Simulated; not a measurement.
# B, r2SCAN: a self-consistent calculation at fixed positions

Program: an electronic-structure code (development build), plane waves with its own PAW datasets. The system is an isolated atom, molecule or cluster in a periodic box.

## Input

Lengths are in Å, energies in eV and positions fractional. Keys for the starting density, mixing and convergence are left out.

```yaml
crystal:
  lattice:
    - [9.476254, 0.0, 0.0]
    - [0.0, 8.837744, 0.0]
    - [0.0, 0.0, 8.479205]
  atoms:
    - { symbol: B, position: [0.410383, 0.150731, 0.208086] }
kpoints:
  mp_grid: { grid: [1, 1, 1], shift: [0.0, 0.0, 0.0] }
magnetization:
  spin_polarized: false
scf:
  occupations: { method: fermi_dirac, width: 0.0231 }
  lower_state_search: "off"
hamiltonian:
  pseudopotentials: { kind: paw }
  xc: r2scan
basis:
  ecutwfc: 500
```

## Result

- Free energy: -149.5868 eV per cell, -149.5868 eV per atom (its zero depends on the PAW datasets)
- Energy extrapolated to zero smearing: -149.5556 eV per cell
- Valence electrons: 3
- k-points at the start of the run: 1
- Spin: not polarised

Electrons near each atom are the smooth valence density's integral over a sphere (radii in Å: B 1.15). The spheres may overlap, only waves up to 11 Å⁻¹ are summed, and the values aren't ionic charges.

| Atom | Electrons |
|---|---|
| B 1 | 1.86 |

Long-wave Fourier components of the smooth valence density, as its integral over the cell times exp(-iG·r), in electrons:

| h k l | d, Å | Re | Im |
|---|---|---|---|
| 1 0 0 | 9.476 | -2.28 | -1.44 |
| 0 1 0 | 8.838 | 1.55 | -2.15 |
| 0 0 1 | 8.479 | 0.68 | -2.53 |
| 1 1 0 | 6.463 | -2.22 | 0.90 |
| 1 -1 0 | 6.463 | -0.14 | -2.39 |
| 1 0 1 | 6.319 | -1.74 | 1.60 |
| 1 0 -1 | 6.319 | 0.70 | -2.26 |
| 0 1 1 | 6.119 | -1.47 | -1.80 |
| 0 1 -1 | 6.119 | 2.18 | 0.82 |
| 1 1 1 | 5.140 | 0.25 | 2.09 |
| 1 1 -1 | 5.140 | -1.27 | -1.68 |
| 1 -1 1 | 5.140 | -2.06 | -0.42 |
| 1 -1 -1 | 5.140 | 2.00 | -0.67 |
| 2 0 0 | 4.738 | 0.86 | 1.80 |

A later search on this cell and these settings reached a state 12 meV per atom lower, so the state above isn't the ground state.
